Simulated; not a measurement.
# Cu4Ag4Se4, PBE: a self-consistent calculation at fixed positions

Program: an electronic-structure code (development build), plane waves with its own PAW datasets. The cell is a known structure type with other elements put in, at an estimated volume. It was generated, and needn't be a real material.

## Input

Lengths are in Å, energies in eV and positions fractional. Keys for the starting density, mixing and convergence are left out.

```yaml
crystal:
  lattice:
    - [4.153982, 0.0, 0.0]
    - [0.0, 6.771758, 0.0]
    - [0.0, 0.0, 8.131966]
  atoms:
    - { symbol: Cu, position: [0.0, 0.569, 0.72] }
    - { symbol: Cu, position: [0.0, 0.431, 0.22] }
    - { symbol: Cu, position: [0.5, 0.075, 0.738] }
    - { symbol: Cu, position: [0.5, 0.925, 0.238] }
    - { symbol: Ag, position: [0.0, 0.944, 0.5] }
    - { symbol: Ag, position: [0.0, 0.056, 0.0] }
    - { symbol: Ag, position: [0.5, 0.427, 0.9636] }
    - { symbol: Ag, position: [0.5, 0.573, 0.4636] }
    - { symbol: Se, position: [0.0, 0.202, 0.712] }
    - { symbol: Se, position: [0.0, 0.798, 0.212] }
    - { symbol: Se, position: [0.5, 0.722, 0.768] }
    - { symbol: Se, position: [0.5, 0.278, 0.268] }
kpoints:
  mp_grid: { grid: [4, 3, 3], shift: [0.0, 0.5, 0.5] }
magnetization:
  spin_polarized: false
scf:
  occupations: { method: gaussian, width: 0.0175 }
  lower_state_search: "off"
hamiltonian:
  pseudopotentials: { kind: paw }
  xc: pbe
basis:
  ecutwfc: 420
```

## Result

- Free energy: -78739.4383 eV per cell, -6561.6199 eV per atom (its zero depends on the PAW datasets)
- Energy extrapolated to zero smearing: -78739.4383 eV per cell
- Valence electrons: 216
- k-points at the start of the run: 12
- Spin: not polarised

Electrons near each atom are the smooth valence density's integral over a sphere (radii in Å: Cu 1.40, Ag 1.40, Se 1.40). The spheres may overlap, only waves up to 11 Å⁻¹ are summed, and the values aren't ionic charges.

| Atom | Electrons |
|---|---|
| Cu 1 | 18.59 |
| Cu 2 | 18.59 |
| Cu 3 | 18.79 |
| Cu 4 | 18.79 |
| Ag 5 | 18.07 |
| Ag 6 | 18.07 |
| Ag 7 | 17.99 |
| Ag 8 | 17.99 |
| Se 9 | 15.38 |
| Se 10 | 15.38 |
| Se 11 | 15.19 |
| Se 12 | 15.19 |

Long-wave Fourier components of the smooth valence density, as the integral over the cell of the density times exp(-iG·r), in electrons:

| h k l | d, Å | Re | Im |
|---|---|---|---|
| 0 1 0 | 6.772 | 4.41 | 0.00 |
| 0 1 1 | 5.204 | 3.23 | -17.5 |
| 0 1 -1 | 5.204 | -3.23 | -17.5 |
| 0 0 2 | 4.066 | -52.9 | -9.61 |
| 1 1 0 | 3.541 | 6.80 | 0.00 |
| 1 -1 0 | 3.541 | 6.80 | 0.00 |
| 0 1 2 | 3.486 | 0.36 | -8.92 |
| 0 1 -2 | 3.486 | 0.36 | 8.92 |
| 0 2 0 | 3.386 | 34.1 | 0.00 |
| 1 1 1 | 3.247 | 14.7 | 1.53 |
| 1 1 -1 | 3.247 | -14.7 | 1.53 |
| 1 -1 1 | 3.247 | -14.7 | -1.53 |
| 1 -1 -1 | 3.247 | 14.7 | -1.53 |
| 0 2 1 | 3.126 | 61.4 | 11.4 |

This state isn't known to be the ground state.
